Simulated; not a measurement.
# CdPdNa3As2, a composed functional: a self-consistent calculation at fixed positions

Program: an electronic-structure code (development build), plane waves with its own PAW datasets. The cell is a crystal's, with a point defect. It was generated, and needn't be a real material.

## Input

Lengths are in Å, energies in eV and positions fractional. Keys for the starting density, mixing and convergence are left out.

```yaml
crystal:
  lattice:
    - [2.810127, 4.791316, -0.048437]
    - [-2.856931, 4.818338, 0.034368]
    - [-2.972434, 1.602256, 8.998894]
  atoms:
    - { symbol: Cd, position: [0.01915, 0.999476, 0.011766] }
    - { symbol: Pd, position: [0.342951, 0.251883, 0.149223] }
    - { symbol: Na, position: [0.589649, 0.775183, 0.82831] }
    - { symbol: As, position: [0.112529, 0.805596, 0.256441] }
    - { symbol: As, position: [0.884943, 0.195953, 0.713556] }
    - { symbol: Na, position: [0.208593, 0.612441, 0.605601] }
    - { symbol: Na, position: [0.772201, 0.399768, 0.379047] }
kpoints:
  mp_grid: { grid: [4, 4, 2], shift: [0.5, 0.0, 0.5] }
magnetization:
  spin_polarized: false
scf:
  occupations: { method: fermi_dirac, width: 0.0749 }
  lower_state_search: "off"
hamiltonian:
  pseudopotentials: { kind: paw }
  xc: { exchange: pbe, correlation: lda }
basis:
  ecutwfc: 420
```

## Result

- Free energy: -29614.8981 eV per cell, -4230.6997 eV per atom (its zero depends on the PAW datasets)
- Energy extrapolated to zero smearing: -29614.8567 eV per cell
- Valence electrons: 95
- k-points at the start of the run: 16
- Spin: not polarised

Electrons near each atom are the smooth valence density's integral over a sphere (radii in Å: Cd 1.40, Pd 1.40, Na 1.40, As 1.40). The spheres may overlap, only waves up to 11 Å⁻¹ are summed, and the values aren't ionic charges.

| Atom | Electrons |
|---|---|
| Cd 1 | 18.95 |
| Pd 2 | 16.94 |
| Na 3 | 8.14 |
| As 4 | 14.10 |
| As 5 | 13.90 |
| Na 6 | 8.16 |
| Na 7 | 8.15 |

Long-wave Fourier components of the smooth valence density, as its integral over the cell times exp(-iG·r), in electrons:

| h k l | d, Å | Re | Im |
|---|---|---|---|
| 0 0 1 | 8.957 | 16.3 | -8.62 |
| 0 1 1 | 4.842 | 23.9 | -3.32 |
| 1 0 0 | 4.760 | 24.1 | -10.2 |
| 1 1 0 | 4.732 | 28.1 | 0.97 |
| 1 0 -1 | 4.609 | 24.0 | -8.62 |
| 0 1 0 | 4.569 | 14.1 | -7.02 |
| 1 1 1 | 4.520 | 13.4 | 4.61 |
| 0 0 2 | 4.479 | -13.8 | -14.5 |
| 0 1 2 | 4.005 | -10.7 | -2.95 |
| 1 1 -1 | 3.914 | -15.2 | -2.51 |
| 1 0 1 | 3.888 | -15.3 | -8.21 |
| 1 0 -2 | 3.653 | 28.4 | 2.78 |
| 0 1 -1 | 3.579 | 24.3 | -3.56 |
| 1 1 2 | 3.576 | 23.6 | 0.83 |

This state isn't known to be the ground state.
